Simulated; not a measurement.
# Se2, r2SCAN: a self-consistent calculation at fixed positions

Program: an electronic-structure code (development build), plane waves with its own PAW datasets. The system is an isolated atom, molecule or cluster in a periodic box.

## Input

Lengths are in Å, energies in eV and positions fractional. Keys for the starting density, mixing and convergence are left out.

```yaml
crystal:
  lattice:
    - [12.821852, 0.0, 0.0]
    - [0.0, 12.146217, 0.0]
    - [0.0, 0.0, 11.925417]
  atoms:
    - { symbol: Se, position: [0.22699, 0.23895, 0.516064] }
    - { symbol: Se, position: [0.307228, 0.286046, 0.273085] }
kpoints:
  mp_grid: { grid: [1, 1, 1], shift: [0.0, 0.0, 0.0] }
magnetization:
  spin_polarized: false
scf:
  occupations: { method: methfessel_paxton, width: 0.012 }
  lower_state_search: "off"
hamiltonian:
  pseudopotentials: { kind: paw }
  xc: r2scan
basis:
  ecutwfc: 500
```

## Result

- Free energy: -10951.2189 eV per cell, -5475.6095 eV per atom (its zero depends on the PAW datasets)
- Energy extrapolated to zero smearing: -10951.2172 eV per cell
- Valence electrons: 32
- k-points at the start of the run: 1
- Spin: not polarised

Electrons near each atom are the smooth valence density's integral over a sphere (radii in Å: Se 1.40). The spheres may overlap, only waves up to 11 Å⁻¹ are summed, and the values aren't ionic charges.

| Atom | Electrons |
|---|---|
| Se 1 | 14.45 |
| Se 2 | 14.45 |

Long-wave Fourier components of the smooth valence density, as its integral over the cell times exp(-iG·r), in electrons:

| h k l | d, Å | Re | Im |
|---|---|---|---|
| 1 0 0 | 12.822 | -3.24 | -30.0 |
| 0 1 0 | 12.146 | -2.41 | -30.6 |
| 0 0 1 | 11.925 | -17.8 | -13.8 |
| 1 1 0 | 8.818 | -27.4 | 5.16 |
| 1 -1 0 | 8.818 | 30.0 | -0.87 |
| 1 0 1 | 8.732 | -13.9 | 22.4 |
| 1 0 -1 | 8.732 | 11.2 | 11.5 |
| 0 1 1 | 8.509 | -13.6 | 20.6 |
| 0 1 -1 | 8.509 | 12.5 | 13.7 |
| 1 1 1 | 7.090 | 24.4 | 12.6 |
| 1 1 -1 | 7.090 | 7.80 | -8.85 |
| 1 -1 1 | 7.090 | -18.8 | -13.8 |
| 1 -1 -1 | 7.090 | -14.7 | 12.2 |
| 2 0 0 | 6.411 | -24.7 | 5.39 |

This state isn't known to be the ground state.
